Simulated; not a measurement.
# KCl, PBE0: a self-consistent calculation at fixed positions

Program: an electronic-structure code (development build), plane waves with its own PAW datasets. The cell is a known structure type with other elements put in, at an estimated volume. It was generated, and needn't be a real material.

## Input

Lengths are in Å, energies in eV and positions fractional. Keys for the starting density, mixing and convergence are left out.

```yaml
crystal:
  lattice:
    - [0.0, 3.265007, 3.265007]
    - [3.265007, 0.0, 3.265007]
    - [3.265007, 3.265007, 0.0]
  atoms:
    - { symbol: K, position: [0.0, 0.0, 0.0] }
    - { symbol: Cl, position: [0.5, 0.5, 0.5] }
kpoints:
  mp_grid: { grid: [3, 3, 3], shift: [0, 0, 0] }
magnetization:
  spin_polarized: false
scf:
  occupations: { method: fermi_dirac }
hamiltonian:
  pseudopotentials: { kind: paw }
  xc: pbe0
basis:
  ecutwfc: 420
```

## Result

The hybrid ran on the mesh above. Its free energy and density were then corrected to a 5×5×5 mesh, by adding the change that a PBE run showed between the two meshes.

- Free energy: -2623.3134 eV per cell, -1311.6567 eV per atom (its zero depends on the PAW datasets)
- Valence electrons: 16
- k-points at the start of the run: 4
- Spin: not polarised

Electrons near each atom are the smooth valence density's integral over a sphere (radii in Å: K 1.40, Cl 1.28). The spheres may overlap, only waves up to 11 Å⁻¹ are summed, and the values aren't ionic charges.

| Atom | Electrons |
|---|---|
| K 1 | 7.81 |
| Cl 2 | 6.23 |

Long-wave Fourier components of the smooth valence density, as its integral over the cell times exp(-iG·r), in electrons:

| h k l | d, Å | Re | Im |
|---|---|---|---|
| 0 0 1 | 3.770 | 1.32 | 0.00 |
| 0 1 0 | 3.770 | 1.32 | 0.00 |
| 1 0 0 | 3.770 | 1.32 | 0.00 |
| 1 1 1 | 3.770 | 1.32 | 0.00 |
| 0 1 1 | 3.265 | 9.45 | 0.00 |
| 1 0 1 | 3.265 | 9.45 | 0.00 |
| 1 1 0 | 3.265 | 9.45 | 0.00 |
| 0 1 -1 | 2.309 | 5.84 | 0.00 |
| 1 0 -1 | 2.309 | 5.84 | 0.00 |
| 1 1 2 | 2.309 | 5.84 | 0.00 |
| 1 2 1 | 2.309 | 5.84 | 0.00 |
| 1 -1 0 | 2.309 | 5.84 | 0.00 |
| 2 1 1 | 2.309 | 5.84 | 0.00 |
| 0 1 2 | 1.969 | 1.61 | 0.00 |

This state isn't known to be the ground state.
